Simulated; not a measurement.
# Sb2Ce2Au2, a composed functional: a self-consistent calculation at fixed positions

Program: an electronic-structure code (development build), plane waves with its own PAW datasets. The cell is a known structure type with other elements put in, then strained and with its atoms displaced. It was generated, and needn't be a real material.

## Input

Lengths are in Å, energies in eV and positions fractional. Keys for the starting density, mixing and convergence are left out.

```yaml
crystal:
  lattice:
    - [4.66755, -0.026622, 0.015619]
    - [-2.35683, 3.956153, 0.007326]
    - [0.029905, 0.033463, 8.83909]
  atoms:
    - { symbol: Sb, position: [0.334373, 0.667452, 0.252404] }
    - { symbol: Sb, position: [0.65201, 0.34049, 0.750045] }
    - { symbol: Ce, position: [0.98495, 0.016384, 0.993245] }
    - { symbol: Ce, position: [0.010914, 0.995693, 0.500465] }
    - { symbol: Au, position: [0.332078, 0.668401, 0.763126] }
    - { symbol: Au, position: [0.67734, 0.338558, 0.257347] }
kpoints:
  mp_grid: { grid: [5, 5, 2], shift: [0.5, 0.5, 0.5] }
magnetization:
  spin_polarized: false
scf:
  occupations: { method: fermi_dirac }
  lower_state_search: "off"
hamiltonian:
  pseudopotentials: { kind: paw }
  xc: { exchange: { rpw86: 0.69, rpbe: 0.31 }, correlation: pbe }
basis:
  ecutwfc: 420
```

## Result

- Free energy: -52702.2922 eV per cell, -8783.7154 eV per atom (its zero depends on the PAW datasets)
- Energy extrapolated to zero smearing: -52701.9623 eV per cell
- Valence electrons: 92
- k-points at the start of the run: 25
- Spin: not polarised

Electrons near each atom are the smooth valence density's integral over a sphere (radii in Å: Sb 1.40, Ce 1.40, Au 1.40). The spheres may overlap, only waves up to 11 Å⁻¹ are summed, and the values aren't ionic charges.

| Atom | Electrons |
|---|---|
| Sb 1 | 13.28 |
| Sb 2 | 13.29 |
| Ce 3 | 9.25 |
| Ce 4 | 9.24 |
| Au 5 | 17.98 |
| Au 6 | 17.97 |

Long-wave Fourier components of the smooth valence density, as its integral over the cell times exp(-iG·r), in electrons:

| h k l | d, Å | Re | Im |
|---|---|---|---|
| 0 0 1 | 8.839 | 0.43 | 0.44 |
| 0 0 2 | 4.419 | -37.8 | 4.82 |
| 1 -1 0 | 4.037 | -11.3 | 0.14 |
| 1 0 0 | 3.996 | -11.9 | 0.07 |
| 0 1 0 | 3.943 | -12.6 | 0.09 |
| 1 -1 1 | 3.675 | -5.00 | 4.90 |
| 1 -1 -1 | 3.669 | 4.46 | 1.43 |
| 1 0 1 | 3.655 | 6.47 | -1.58 |
| 1 0 -1 | 3.628 | -6.87 | 0.73 |
| 0 1 1 | 3.611 | -5.84 | 0.96 |
| 0 1 -1 | 3.590 | 5.47 | 0.24 |
| 1 -1 2 | 2.983 | 27.6 | -0.36 |
| 1 0 2 | 2.978 | 30.1 | -1.08 |
| 1 -1 -2 | 2.978 | 29.6 | 2.31 |

This state isn't known to be the ground state.
